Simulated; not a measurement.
# O4K2F2S2, a composed functional: a self-consistent calculation at fixed positions

Program: an electronic-structure code (development build), plane waves with its own PAW datasets. The cell is strained, with displaced atoms. It was generated, and needn't be a real material.

## Input

Lengths are in Å, energies in eV and positions fractional. Keys for the starting density, mixing and convergence are left out.

```yaml
crystal:
  lattice:
    - [6.976258, -0.104971, 0.062875]
    - [-0.085385, 5.690211, 0.025537]
    - [-1.381346, 0.041395, 4.442586]
  atoms:
    - { symbol: O, position: [0.69156, 0.045036, 0.35752] }
    - { symbol: O, position: [0.308594, 0.5396, 0.671047] }
    - { symbol: O, position: [0.315049, 0.966827, 0.650857] }
    - { symbol: O, position: [0.69379, 0.45399, 0.316749] }
    - { symbol: K, position: [0.285431, 0.243664, 0.153537] }
    - { symbol: K, position: [0.713491, 0.758421, 0.843352] }
    - { symbol: F, position: [0.879422, 0.256825, 0.765523] }
    - { symbol: F, position: [0.125723, 0.758084, 0.232868] }
    - { symbol: S, position: [0.823273, 0.258466, 0.40549] }
    - { symbol: S, position: [0.16557, 0.733515, 0.583073] }
kpoints:
  mp_grid: { grid: [3, 3, 4], shift: [0.5, 0.5, 0.5] }
magnetization:
  spin_polarized: false
scf:
  occupations: { method: fermi_dirac }
  lower_state_search: "off"
hamiltonian:
  pseudopotentials: { kind: paw }
  xc: { exchange: { slater: 0.14, pbe: 0.86 }, correlation: lyp }
basis:
  ecutwfc: 420
```

## Result

- Free energy: -8727.8030 eV per cell, -872.7803 eV per atom (its zero depends on the PAW datasets)
- Energy extrapolated to zero smearing: -8727.8030 eV per cell
- Valence electrons: 68
- k-points at the start of the run: 18
- Spin: not polarised

Electrons near each atom are the smooth valence density's integral over a sphere (radii in Å: O 0.95, K 1.40, F 0.96, S 1.32). The spheres may overlap, only waves up to 11 Å⁻¹ are summed, and the values aren't ionic charges.

| Atom | Electrons |
|---|---|
| O 1 | 5.90 |
| O 2 | 5.88 |
| O 3 | 5.70 |
| O 4 | 5.97 |
| K 5 | 7.82 |
| K 6 | 7.81 |
| F 7 | 6.81 |
| F 8 | 6.82 |
| S 9 | 8.57 |
| S 10 | 7.77 |

Long-wave Fourier components of the smooth valence density, as its integral over the cell times exp(-iG·r), in electrons:

| h k l | d, Å | Re | Im |
|---|---|---|---|
| 1 0 0 | 6.679 | 2.20 | 0.10 |
| 0 1 0 | 5.688 | 0.19 | -0.71 |
| 0 0 1 | 4.455 | -8.94 | -0.16 |
| 1 -1 0 | 4.387 | -8.03 | -0.31 |
| 1 0 -1 | 4.325 | -0.85 | 0.04 |
| 1 1 0 | 4.276 | 6.50 | -0.08 |
| 0 1 1 | 3.523 | -6.32 | -0.06 |
| 0 1 -1 | 3.491 | 4.45 | 0.32 |
| 1 -1 -1 | 3.487 | 24.7 | -0.56 |
| 1 1 -1 | 3.401 | -19.5 | 0.67 |
| 2 0 0 | 3.339 | -26.4 | 0.17 |
| 1 0 1 | 3.294 | 1.74 | -0.18 |
| 2 0 -1 | 3.141 | 19.3 | -0.97 |
| 2 -1 0 | 2.913 | -15.6 | -0.64 |

This state isn't known to be the ground state.
